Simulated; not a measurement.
# Ba2H2Ce2O2, PBE: a self-consistent calculation at fixed positions

Program: an electronic-structure code (development build), plane waves with its own PAW datasets. The cell is a known structure type with other elements put in, at an estimated volume. It was generated, and needn't be a real material.

## Input

Lengths are in Å, energies in eV and positions fractional. Keys for the starting density, mixing and convergence are left out.

```yaml
crystal:
  lattice:
    - [4.07374094, 0.0, 0.0]
    - [0.0, 4.07374094, 0.0]
    - [0.0, 0.0, 8.6686933]
  atoms:
    - { symbol: Ba, position: [0.25, 0.25, 0.67] }
    - { symbol: Ba, position: [0.75, 0.75, 0.33] }
    - { symbol: H, position: [0.25, 0.75, 0.5] }
    - { symbol: H, position: [0.75, 0.25, 0.5] }
    - { symbol: Ce, position: [0.25, 0.25, 0.1508], spin: 1.0 }
    - { symbol: Ce, position: [0.75, 0.75, 0.8492], spin: -1.0 }
    - { symbol: O, position: [0.25, 0.75, 0.0] }
    - { symbol: O, position: [0.75, 0.25, 0.0] }
kpoints:
  mp_grid: { grid: [5, 5, 2], shift: [0.5, 0.5, 0.0] }
magnetization:
  spin_polarized: true
scf:
  occupations: { method: fermi_dirac }
hamiltonian:
  pseudopotentials: { kind: paw }
  xc: pbe
basis:
  ecutwfc: 420
```

## Result

- Free energy: -26220.2239 eV per cell, -3277.5280 eV per atom (its zero depends on the PAW datasets)
- Energy extrapolated to zero smearing: -26220.0156 eV per cell
- Valence electrons: 58
- k-points at the start of the run: 12
- Spin: collinear
- Total spin moment of the cell: about 0.0 μB

Electrons near each atom are the smooth valence density's integral over a sphere (radii in Å: Ba 1.40, H 0.66, Ce 1.40, O 0.95). The spheres may overlap, only waves up to 11 Å⁻¹ are summed, and the values aren't ionic charges. The spin moments are the program's own, from other spheres that don't overlap.

| Atom | Electrons | Spin moment, μB |
|---|---|---|
| Ba 1 | 7.56 | -0.04 |
| Ba 2 | 7.56 | 0.04 |
| H 3 | 0.63 | 0.00 |
| H 4 | 0.63 | 0.00 |
| Ce 5 | 9.53 | 0.83 |
| Ce 6 | 9.53 | -0.83 |
| O 7 | 5.65 | 0.00 |
| O 8 | 5.65 | 0.00 |

Long-wave Fourier components of the smooth valence density, as its integral over the cell times exp(-iG·r), in electrons:

| h k l | d, Å | Re | Im |
|---|---|---|---|
| 0 0 1 | 8.669 | 13.5 | 0.00 |
| 0 0 2 | 4.334 | 1.63 | 0.00 |
| 0 1 1 | 3.687 | -1.85 | 0.00 |
| 0 1 -1 | 3.687 | 1.85 | 0.00 |
| 1 0 1 | 3.687 | -1.85 | 0.00 |
| 1 0 -1 | 3.687 | 1.85 | 0.00 |
| 0 1 2 | 2.968 | -14.2 | 0.00 |
| 0 1 -2 | 2.968 | 14.2 | 0.00 |
| 1 0 2 | 2.968 | -14.2 | 0.00 |
| 1 0 -2 | 2.968 | 14.2 | 0.00 |
| 0 0 3 | 2.890 | 5.43 | 0.00 |
| 1 1 0 | 2.881 | -4.57 | 0.00 |
| 1 -1 0 | 2.881 | 4.57 | 0.00 |
| 1 1 1 | 2.734 | 5.15 | 0.00 |

This state isn't known to be the ground state. An open f shell has many self-consistent states, and a run often ends in a higher one.
